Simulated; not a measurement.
# Lu4Au2P4O2, PBE with spin-orbit coupling: a self-consistent calculation at fixed positions

Program: an electronic-structure code (development build), plane waves with its own PAW datasets. The cell is a known structure type with other elements put in, at an estimated volume. It was generated, and needn't be a real material.

## Input

Lengths are in Å, energies in eV and positions fractional. Keys for the starting density, mixing and convergence are left out.

```yaml
crystal:
  lattice:
    - [0.0, 4.10074, 0.0]
    - [7.292231, -2.05037, 0.0]
    - [-0.988438, 2.05037, -7.282425]
  atoms:
    - { symbol: Lu, position: [0.13209, 0.95247, 0.68829] }
    - { symbol: Lu, position: [0.86791, 0.04753, 0.31171] }
    - { symbol: Lu, position: [0.17322, 0.61468, 0.26824] }
    - { symbol: Lu, position: [0.82678, 0.38532, 0.73176] }
    - { symbol: Au, position: [0.4117, 0.69816, 0.87476] }
    - { symbol: Au, position: [0.5883, 0.30184, 0.12524] }
    - { symbol: P, position: [0.1487, 0.2689, 0.9715] }
    - { symbol: P, position: [0.8513, 0.7311, 0.0285] }
    - { symbol: P, position: [0.5495, 0.646, 0.547] }
    - { symbol: P, position: [0.4505, 0.354, 0.453] }
    - { symbol: O, position: [0.277, 0.9241, 0.3701] }
    - { symbol: O, position: [0.723, 0.0759, 0.6299] }
kpoints:
  mp_grid: { grid: [5, 3, 3], shift: [0.5, 0.0, 0.5] }
magnetization:
  noncollinear: true
  spin_orbit: true
scf:
  occupations: { method: fermi_dirac }
hamiltonian:
  pseudopotentials: { kind: paw_fr }
  xc: pbe
basis:
  ecutwfc: 420
```

## Result

- Free energy: -89543.1991 eV per cell, -7461.9333 eV per atom (its zero depends on the PAW datasets)
- Energy extrapolated to zero smearing: -89543.1780 eV per cell
- Valence electrons: 170
- k-points at the start of the run: 23
- Spin: spinor wavefunctions, with every site's spin moment under 0.01 μB

Electrons near each atom are the smooth valence density's integral over a sphere (radii in Å: Lu 1.40, Au 1.40, P 1.39, O 0.95). The spheres may overlap, only waves up to 11 Å⁻¹ are summed, and the values aren't ionic charges.

| Atom | Electrons |
|---|---|
| Lu 1 | 22.83 |
| Lu 2 | 22.83 |
| Lu 3 | 22.86 |
| Lu 4 | 22.86 |
| Au 5 | 18.21 |
| Au 6 | 18.21 |
| P 7 | 4.86 |
| P 8 | 4.86 |
| P 9 | 4.87 |
| P 10 | 4.87 |
| O 11 | 5.68 |
| O 12 | 5.68 |

Long-wave Fourier components of the smooth valence density, as its integral over the cell times exp(-iG·r), in electrons:

| h k l | d, Å | Re | Im |
|---|---|---|---|
| 0 0 1 | 7.282 | -5.74 | 0.00 |
| 0 1 0 | 7.226 | 2.39 | 0.00 |
| 0 1 -1 | 5.513 | -21.0 | 0.00 |
| 0 1 1 | 4.816 | -23.4 | 0.00 |
| 1 0 0 | 3.844 | 16.8 | 0.00 |
| 1 -1 1 | 3.844 | 16.8 | 0.00 |
| 1 0 1 | 3.773 | -23.5 | 0.00 |
| 1 -1 0 | 3.773 | -23.5 | 0.00 |
| 0 0 2 | 3.641 | -55.5 | 0.00 |
| 0 2 0 | 3.613 | 14.2 | 0.00 |
| 0 1 -2 | 3.443 | 21.8 | 0.00 |
| 0 2 -1 | 3.425 | 3.88 | 0.00 |
| 1 0 -1 | 3.118 | -14.1 | 0.00 |
| 1 -1 2 | 3.118 | -14.1 | 0.00 |

This state isn't known to be the ground state.
